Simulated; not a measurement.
# Pr2Cu2Ga6, PBE +U: a self-consistent calculation at fixed positions

Program: an electronic-structure code (development build), plane waves with its own PAW datasets. The cell is strained, with displaced atoms. It was generated, and needn't be a real material.

## Input

Lengths are in Å, energies in eV and positions fractional. Keys for the starting density, mixing and convergence are left out.

```yaml
crystal:
  lattice:
    - [-2.081365, 2.106505, 5.29521]
    - [4.205846, 0.047714, -0.001845]
    - [0.095427, 8.507091, 0.00576]
  atoms:
    - { symbol: Pr, position: [0.332339, 0.173201, 0.919993], spin: 2.0 }
    - { symbol: Pr, position: [0.292666, 0.091443, 0.440965], spin: -2.0 }
    - { symbol: Cu, position: [0.014538, 0.492117, 0.258292], spin: 1.0 }
    - { symbol: Cu, position: [0.045559, 0.511648, 0.727619], spin: -1.0 }
    - { symbol: Ga, position: [0.801876, 0.388382, 0.563319] }
    - { symbol: Ga, position: [0.738451, 0.35433, 0.043515] }
    - { symbol: Ga, position: [0.810878, 0.905962, 0.2852] }
    - { symbol: Ga, position: [0.787474, 0.8451, 0.799477] }
    - { symbol: Ga, position: [0.467085, 0.725635, 0.639197] }
    - { symbol: Ga, position: [0.48869, 0.729707, 0.135678] }
kpoints:
  mp_grid: { grid: [4, 5, 3], shift: [0.0, 0.5, 0.5] }
magnetization:
  spin_polarized: true
scf:
  occupations: { method: fermi_dirac }
hamiltonian:
  pseudopotentials: { kind: paw }
  xc: pbe
  hubbard:
    projectors: all-electron-ortho-atomic
    sites:
      - { species: Cu, l: d, u_eff: 3.76 }
      - { species: Pr, l: f, u_eff: 4.8 }
basis:
  ecutwfc: 420
```

## Result

- Free energy: -49819.3396 eV per cell, -4981.9340 eV per atom (its zero depends on the PAW datasets)
- Energy extrapolated to zero smearing: -49819.2866 eV per cell
- Valence electrons: 142
- k-points at the start of the run: 31
- Spin: collinear
- Total spin moment of the cell: about 0.0 μB

Electrons near each atom are the smooth valence density's integral over a sphere (radii in Å: Pr 1.40, Cu 1.40, Ga 1.40). The spheres may overlap, only waves up to 11 Å⁻¹ are summed, and the values aren't ionic charges. The spin moments are the program's own, from other spheres that don't overlap.

| Atom | Electrons | Spin moment, μB |
|---|---|---|
| Pr 1 | 10.42 | 1.99 |
| Pr 2 | 10.38 | -2.00 |
| Cu 3 | 18.71 | 0.00 |
| Cu 4 | 18.94 | 0.00 |
| Ga 5 | 12.14 | 0.00 |
| Ga 6 | 12.16 | 0.00 |
| Ga 7 | 12.10 | 0.00 |
| Ga 8 | 12.15 | 0.00 |
| Ga 9 | 12.30 | 0.00 |
| Ga 10 | 12.30 | 0.00 |

Long-wave Fourier components of the smooth valence density, as its integral over the cell times exp(-iG·r), in electrons:

| h k l | d, Å | Re | Im |
|---|---|---|---|
| 0 0 1 | 7.889 | -2.37 | 2.51 |
| 1 0 1 | 5.435 | -5.89 | 2.97 |
| 1 0 0 | 5.293 | 13.8 | 16.4 |
| 1 0 2 | 3.948 | -26.1 | 10.2 |
| 0 0 2 | 3.944 | -26.8 | -13.9 |
| 1 -1 0 | 3.909 | -23.8 | 9.92 |
| 0 1 0 | 3.907 | -25.1 | 9.42 |
| 1 0 -1 | 3.788 | -11.9 | 6.20 |
| 0 1 1 | 3.744 | -0.94 | -7.05 |
| 1 -1 1 | 3.680 | 8.41 | -1.03 |
| 1 -1 -1 | 3.349 | 5.09 | -1.21 |
| 0 1 -1 | 3.300 | 4.21 | 2.43 |
| 0 1 2 | 3.024 | 23.0 | -4.56 |
| 1 -1 2 | 2.957 | 21.1 | -6.48 |

This state isn't known to be the ground state. An open f shell has many self-consistent states, and a run often ends in a higher one.
